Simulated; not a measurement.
# Mn2Cr4S8, a composed functional: a self-consistent calculation at fixed positions

Program: an electronic-structure code (development build), plane waves with its own PAW datasets. The cell is strained, with displaced atoms. It was generated, and needn't be a real material.

## Input

Lengths are in Å, energies in eV and positions fractional. Keys for the starting density, mixing and convergence are left out.

```yaml
crystal:
  lattice:
    - [-0.228706, 5.318819, 5.27909]
    - [5.020238, -0.019536, 5.06992]
    - [5.101962, 5.191373, -0.101261]
  atoms:
    - { symbol: Mn, position: [0.018179, 0.948936, 0.023832] }
    - { symbol: Mn, position: [0.258496, 0.225159, 0.278854] }
    - { symbol: Cr, position: [0.666125, 0.571953, 0.632632] }
    - { symbol: Cr, position: [0.137699, 0.606713, 0.661103] }
    - { symbol: Cr, position: [0.623858, 0.632661, 0.173347] }
    - { symbol: Cr, position: [0.613095, 0.157965, 0.620576] }
    - { symbol: S, position: [0.382064, 0.413126, 0.38563] }
    - { symbol: S, position: [0.448031, 0.845409, 0.816366] }
    - { symbol: S, position: [0.367099, 0.39029, 0.830611] }
    - { symbol: S, position: [0.884055, 0.435256, 0.854096] }
    - { symbol: S, position: [0.82594, 0.383683, 0.374631] }
    - { symbol: S, position: [0.817511, 0.882465, 0.853166] }
    - { symbol: S, position: [0.35967, 0.870684, 0.398278] }
    - { symbol: S, position: [0.861377, 0.886655, 0.451182] }
kpoints:
  mp_grid: { grid: [3, 3, 3], shift: [0.5, 0.0, 0.5] }
magnetization:
  spin_polarized: false
scf:
  occupations: { method: gaussian, width: 0.2077 }
  lower_state_search: "off"
hamiltonian:
  pseudopotentials: { kind: paw }
  xc: { exchange: r2scan, correlation: pbe }
basis:
  ecutwfc: 500
```

## Result

- Free energy: -28578.9850 eV per cell, -2041.3561 eV per atom (its zero depends on the PAW datasets)
- Energy extrapolated to zero smearing: -28578.7406 eV per cell
- Valence electrons: 134
- k-points at the start of the run: 14
- Spin: not polarised

Electrons near each atom are the smooth valence density's integral over a sphere (radii in Å: Mn 1.40, Cr 1.40, S 1.32). The spheres may overlap, only waves up to 11 Å⁻¹ are summed, and the values aren't ionic charges.

| Atom | Electrons |
|---|---|
| Mn 1 | 13.72 |
| Mn 2 | 14.23 |
| Cr 3 | 13.14 |
| Cr 4 | 13.53 |
| Cr 5 | 13.34 |
| Cr 6 | 13.56 |
| S 7 | 5.40 |
| S 8 | 5.28 |
| S 9 | 5.53 |
| S 10 | 5.37 |
| S 11 | 5.58 |
| S 12 | 5.38 |
| S 13 | 5.48 |
| S 14 | 5.33 |

Long-wave Fourier components of the smooth valence density, as the integral over the cell of the density times exp(-iG·r), in electrons:

| h k l | d, Å | Re | Im |
|---|---|---|---|
| 1 0 0 | 6.247 | -7.55 | 6.78 |
| 0 0 1 | 6.049 | -12.8 | 7.57 |
| 0 1 0 | 5.921 | -10.1 | 6.05 |
| 1 1 1 | 5.890 | -14.8 | -3.33 |
| 1 0 1 | 5.263 | 3.52 | -0.60 |
| 1 1 0 | 5.217 | -0.10 | 1.57 |
| 0 1 1 | 5.167 | 3.63 | 2.05 |
| 1 0 -1 | 3.785 | 25.1 | -3.18 |
| 2 1 1 | 3.741 | 24.5 | -3.96 |
| 1 -1 0 | 3.738 | 21.2 | -10.8 |
| 0 1 -1 | 3.670 | 21.1 | 15.2 |
| 1 1 2 | 3.638 | 25.6 | -0.57 |
| 1 2 1 | 3.567 | 23.0 | 2.96 |
| 2 0 1 | 3.225 | 28.3 | 14.1 |

This state isn't known to be the ground state. Spin polarisation was switched off, and a magnetic state may lie much lower.
